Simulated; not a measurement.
# P8V6, r2SCAN: a self-consistent calculation at fixed positions

Program: an electronic-structure code (development build), plane waves with its own PAW datasets. The cell is a known structure type with other elements put in, then strained and with its atoms displaced. It was generated, and needn't be a real material.

## Input

Lengths are in Å, energies in eV and positions fractional. Keys for the starting density, mixing and convergence are left out.

```yaml
crystal:
  lattice:
    - [-6.294775, 0.004584, 2.700355]
    - [-0.078371, 0.035405, 5.211459]
    - [-0.023077, 7.615849, 2.658221]
  atoms:
    - { symbol: P, position: [0.325374, 0.421018, 0.848083] }
    - { symbol: P, position: [0.700346, 0.610149, 0.160598] }
    - { symbol: P, position: [0.171258, 0.029653, 0.335706] }
    - { symbol: P, position: [0.793331, 0.54386, 0.654653] }
    - { symbol: P, position: [0.833868, 0.823622, 0.002965] }
    - { symbol: P, position: [0.157809, 0.649507, 0.005996] }
    - { symbol: P, position: [0.68147, 0.891958, 0.497355] }
    - { symbol: P, position: [0.341799, 0.085315, 0.494609] }
    - { symbol: V, position: [0.507144, 0.165989, 0.150587] }
    - { symbol: V, position: [0.483397, 0.839953, 0.836642] }
    - { symbol: V, position: [0.986029, 0.916516, 0.684214] }
    - { symbol: V, position: [0.006638, 0.596574, 0.330414] }
    - { symbol: V, position: [0.993814, 0.276037, 0.015152] }
    - { symbol: V, position: [0.476205, 0.492935, 0.490299] }
kpoints:
  mp_grid: { grid: [3, 4, 3], shift: [0.0, 0.5, 0.5] }
magnetization:
  spin_polarized: false
scf:
  occupations: { method: cold, width: 0.0253 }
  lower_state_search: "off"
hamiltonian:
  pseudopotentials: { kind: paw }
  xc: r2scan
basis:
  ecutwfc: 500
```

## Result

- Free energy: -23565.5187 eV per cell, -1683.2513 eV per atom (its zero depends on the PAW datasets)
- Energy extrapolated to zero smearing: -23565.5181 eV per cell
- Valence electrons: 118
- k-points at the start of the run: 18
- Spin: not polarised

Electrons near each atom are the smooth valence density's integral over a sphere (radii in Å: P 1.39, V 1.40). The spheres may overlap, only waves up to 11 Å⁻¹ are summed, and the values aren't ionic charges.

| Atom | Electrons |
|---|---|
| P 1 | 4.91 |
| P 2 | 5.21 |
| P 3 | 4.84 |
| P 4 | 5.20 |
| P 5 | 5.66 |
| P 6 | 5.39 |
| P 7 | 5.55 |
| P 8 | 5.16 |
| V 9 | 11.85 |
| V 10 | 11.76 |
| V 11 | 11.76 |
| V 12 | 11.87 |
| V 13 | 11.88 |
| V 14 | 11.73 |

Long-wave Fourier components of the smooth valence density, as its integral over the cell times exp(-iG·r), in electrons:

| h k l | d, Å | Re | Im |
|---|---|---|---|
| 0 0 1 | 7.598 | 2.72 | -1.58 |
| 1 0 0 | 6.253 | 0.41 | -0.44 |
| 1 0 -1 | 4.839 | 4.05 | 2.53 |
| 1 0 1 | 4.818 | 3.76 | -0.40 |
| 1 1 1 | 4.645 | -2.07 | 5.28 |
| 1 1 0 | 4.615 | -8.75 | 4.01 |
| 0 1 1 | 4.559 | -6.83 | 1.11 |
| 0 1 0 | 4.522 | -1.33 | 6.76 |
| 0 0 2 | 3.799 | 6.07 | -0.33 |
| 1 1 2 | 3.527 | 13.9 | -13.8 |
| 0 1 2 | 3.493 | -24.4 | -21.3 |
| 1 1 -1 | 3.488 | -19.5 | -20.4 |
| 0 1 -1 | 3.443 | 19.2 | -20.7 |
| 1 0 -2 | 3.253 | -13.0 | 0.46 |

This state isn't known to be the ground state.
